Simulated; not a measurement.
# Ni3Cr3P3, PBE: a self-consistent calculation at fixed positions

Program: an electronic-structure code (development build), plane waves with its own PAW datasets. The cell is a known structure type with other elements put in, at an estimated volume. It was generated, and needn't be a real material.

## Input

Lengths are in Å, energies in eV and positions fractional. Keys for the starting density, mixing and convergence are left out.

```yaml
crystal:
  lattice:
    - [5.862131, 0.0, 0.0]
    - [-2.931065, 5.076757, 0.0]
    - [0.0, 0.0, 3.510361]
  atoms:
    - { symbol: Ni, position: [0.2515, 0.0, 0.0] }
    - { symbol: Ni, position: [0.7485, 0.7485, 0.0] }
    - { symbol: Ni, position: [0.0, 0.2515, 0.0] }
    - { symbol: Cr, position: [0.5729, 0.0, 0.5] }
    - { symbol: Cr, position: [0.4271, 0.4271, 0.5] }
    - { symbol: Cr, position: [0.0, 0.5729, 0.5] }
    - { symbol: P, position: [0.0, 0.0, 0.5] }
    - { symbol: P, position: [0.3333, 0.6667, 0.0] }
    - { symbol: P, position: [0.6667, 0.3333, 0.0] }
kpoints:
  mp_grid: { grid: [4, 4, 5], shift: [0.0, 0.0, 0.0] }
magnetization:
  spin_polarized: false
scf:
  occupations: { method: fermi_dirac }
  lower_state_search: "off"
hamiltonian:
  pseudopotentials: { kind: paw }
  xc: pbe
basis:
  ecutwfc: 420
```

## Result

- Free energy: -29923.7058 eV per cell, -3324.8562 eV per atom (its zero depends on the PAW datasets)
- Energy extrapolated to zero smearing: -29923.5383 eV per cell
- Valence electrons: 111
- k-points at the start of the run: 21
- Spin: not polarised

Electrons near each atom are the smooth valence density's integral over a sphere (radii in Å: Ni 1.38, Cr 1.40, P 1.39). The spheres may overlap, only waves up to 11 Å⁻¹ are summed, and the values aren't ionic charges.

| Atom | Electrons |
|---|---|
| Ni 1 | 18.34 |
| Ni 2 | 18.34 |
| Ni 3 | 18.34 |
| Cr 4 | 13.62 |
| Cr 5 | 13.62 |
| Cr 6 | 13.62 |
| P 7 | 5.22 |
| P 8 | 5.29 |
| P 9 | 5.29 |

Long-wave Fourier components of the smooth valence density, as its integral over the cell times exp(-iG·r), in electrons:

| h k l | d, Å | Re | Im |
|---|---|---|---|
| 0 1 0 | 5.077 | 6.34 | 0.00 |
| 1 0 0 | 5.077 | 6.34 | 0.00 |
| 1 -1 0 | 5.077 | 6.34 | 0.00 |
| 0 0 1 | 3.510 | 15.1 | 0.00 |
| 1 1 0 | 2.931 | -19.7 | -11.7 |
| 1 -2 0 | 2.931 | -19.7 | -11.7 |
| 2 -1 0 | 2.931 | -19.7 | 11.7 |
| 0 1 1 | 2.887 | 17.1 | 0.00 |
| 0 1 -1 | 2.887 | 17.1 | 0.00 |
| 1 0 1 | 2.887 | 17.1 | 0.00 |
| 1 0 -1 | 2.887 | 17.1 | 0.00 |
| 1 -1 1 | 2.887 | 17.1 | 0.00 |
| 1 -1 -1 | 2.887 | 17.1 | 0.00 |
| 0 2 0 | 2.538 | 5.90 | 0.00 |

This state isn't known to be the ground state.
